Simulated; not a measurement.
# Pb, HSE06: a self-consistent calculation at fixed positions

Program: an electronic-structure code (development build), plane waves with its own PAW datasets. The cell is a known structure type with other elements put in, at an estimated volume. It was generated, and needn't be a real material.

## Input

Lengths are in Å, energies in eV and positions fractional. Keys for the starting density, mixing and convergence are left out.

```yaml
crystal:
  lattice:
    - [-2.029774, 2.029774, 2.029774]
    - [2.029774, -2.029774, 2.029774]
    - [2.029774, 2.029774, -2.029774]
  atoms:
    - { symbol: Pb, position: [0.0, 0.0, 0.0] }
kpoints:
  mp_grid: { grid: [4, 4, 4], shift: [0, 0, 0] }
magnetization:
  spin_polarized: false
scf:
  occupations: { method: fermi_dirac }
hamiltonian:
  pseudopotentials: { kind: paw }
  xc: hse06
basis:
  ecutwfc: 420
```

## Result

The hybrid ran on the mesh above. Its free energy and density were then corrected to a 6×6×6 mesh, by adding the change that a PBE run showed between the two meshes.

- Free energy: -11909.9722 eV per cell, -11909.9722 eV per atom (its zero depends on the PAW datasets)
- Valence electrons: 14
- k-points at the start of the run: 8
- Spin: not polarised

Electrons near each atom are the smooth valence density's integral over a sphere (radii in Å: Pb 1.40). The spheres may overlap, only waves up to 11 Å⁻¹ are summed, and the values aren't ionic charges.

| Atom | Electrons |
|---|---|
| Pb 1 | 11.89 |

Long-wave Fourier components of the smooth valence density, as its integral over the cell times exp(-iG·r), in electrons:

| h k l | d, Å | Re | Im |
|---|---|---|---|
| 0 0 1 | 2.870 | 7.09 | 0.00 |
| 0 1 0 | 2.870 | 7.09 | 0.00 |
| 0 1 -1 | 2.870 | 7.09 | 0.00 |
| 1 0 0 | 2.870 | 7.09 | 0.00 |
| 1 0 -1 | 2.870 | 7.09 | 0.00 |
| 1 -1 0 | 2.870 | 7.09 | 0.00 |
| 1 1 -1 | 2.030 | 4.40 | 0.00 |
| 1 -1 1 | 2.030 | 4.40 | 0.00 |
| 1 -1 -1 | 2.030 | 4.40 | 0.00 |
| 0 1 1 | 1.657 | 2.94 | 0.00 |
| 0 1 -2 | 1.657 | 2.94 | 0.00 |
| 0 2 -1 | 1.657 | 2.94 | 0.00 |
| 1 0 1 | 1.657 | 2.94 | 0.00 |
| 1 0 -2 | 1.657 | 2.94 | 0.00 |

This state isn't known to be the ground state.
